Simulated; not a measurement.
# Pd2Cu2S10Rb2, PBE: a self-consistent calculation at fixed positions

Program: an electronic-structure code (development build), plane waves with its own PAW datasets. The cell is a known structure type with other elements put in, then strained and with its atoms displaced. It was generated, and needn't be a real material.

## Input

Lengths are in Å, energies in eV and positions fractional. Keys for the starting density, mixing and convergence are left out.

```yaml
crystal:
  lattice:
    - [5.998167, 0.018462, 0.008468]
    - [0.021456, 7.025738, 0.041848]
    - [-1.82287, 0.044955, 8.235284]
  atoms:
    - { symbol: Pd, position: [0.482554, 0.955839, 0.505986] }
    - { symbol: Pd, position: [0.50996, 0.520952, 0.530335] }
    - { symbol: Cu, position: [0.113283, 0.237015, 0.612452] }
    - { symbol: Cu, position: [0.909685, 0.716153, 0.3789] }
    - { symbol: S, position: [0.744445, 0.269442, 0.641813] }
    - { symbol: S, position: [0.27962, 0.722513, 0.352239] }
    - { symbol: S, position: [0.738822, 0.207306, 0.866088] }
    - { symbol: S, position: [0.283161, 0.740773, 0.116306] }
    - { symbol: S, position: [0.072157, 0.764352, 0.648036] }
    - { symbol: S, position: [0.949584, 0.252371, 0.356027] }
    - { symbol: S, position: [0.302447, 0.015667, 0.678607] }
    - { symbol: S, position: [0.700364, 0.494174, 0.274051] }
    - { symbol: S, position: [0.668624, 0.018213, 0.284423] }
    - { symbol: S, position: [0.334919, 0.49787, 0.698817] }
    - { symbol: Rb, position: [0.225248, 0.240796, 0.045514] }
    - { symbol: Rb, position: [0.754351, 0.744339, 0.953763] }
kpoints:
  mp_grid: { grid: [3, 3, 3], shift: [0.0, 0.0, 0.5] }
magnetization:
  spin_polarized: false
scf:
  occupations: { method: fermi_dirac }
  lower_state_search: "off"
hamiltonian:
  pseudopotentials: { kind: paw }
  xc: pbe
basis:
  ecutwfc: 420
```

## Result

- Free energy: -42753.5832 eV per cell, -2672.0990 eV per atom (its zero depends on the PAW datasets)
- Energy extrapolated to zero smearing: -42753.5579 eV per cell
- Valence electrons: 152
- k-points at the start of the run: 14
- Spin: not polarised

Electrons near each atom are the smooth valence density's integral over a sphere (radii in Å: Pd 1.40, Cu 1.40, S 1.32, Rb 1.40). The spheres may overlap, only waves up to 11 Å⁻¹ are summed, and the values aren't ionic charges.

| Atom | Electrons |
|---|---|
| Pd 1 | 17.69 |
| Pd 2 | 17.91 |
| Cu 3 | 19.40 |
| Cu 4 | 18.89 |
| S 5 | 5.67 |
| S 6 | 5.78 |
| S 7 | 5.54 |
| S 8 | 5.43 |
| S 9 | 5.27 |
| S 10 | 5.32 |
| S 11 | 6.06 |
| S 12 | 5.39 |
| S 13 | 5.22 |
| S 14 | 5.83 |
| Rb 15 | 7.47 |
| Rb 16 | 7.47 |

Long-wave Fourier components of the smooth valence density, as its integral over the cell times exp(-iG·r), in electrons:

| h k l | d, Å | Re | Im |
|---|---|---|---|
| 0 0 1 | 8.237 | -56.7 | 2.88 |
| 0 1 0 | 7.025 | -2.69 | 5.13 |
| 1 0 0 | 5.858 | -3.71 | -2.95 |
| 0 1 1 | 5.378 | 26.8 | -1.93 |
| 1 0 -1 | 5.347 | -6.93 | 8.62 |
| 0 1 -1 | 5.314 | -22.2 | -6.76 |
| 1 1 0 | 4.518 | -13.1 | -11.5 |
| 1 -1 0 | 4.480 | 11.2 | 1.27 |
| 1 0 1 | 4.353 | 20.9 | -0.35 |
| 1 -1 -1 | 4.255 | 10.1 | -7.13 |
| 1 1 -1 | 4.255 | -7.06 | 4.55 |
| 0 0 2 | 4.119 | 23.7 | -8.60 |
| 1 0 -2 | 3.772 | 14.5 | -12.1 |
| 1 1 1 | 3.721 | 14.3 | 13.9 |

This state isn't known to be the ground state.
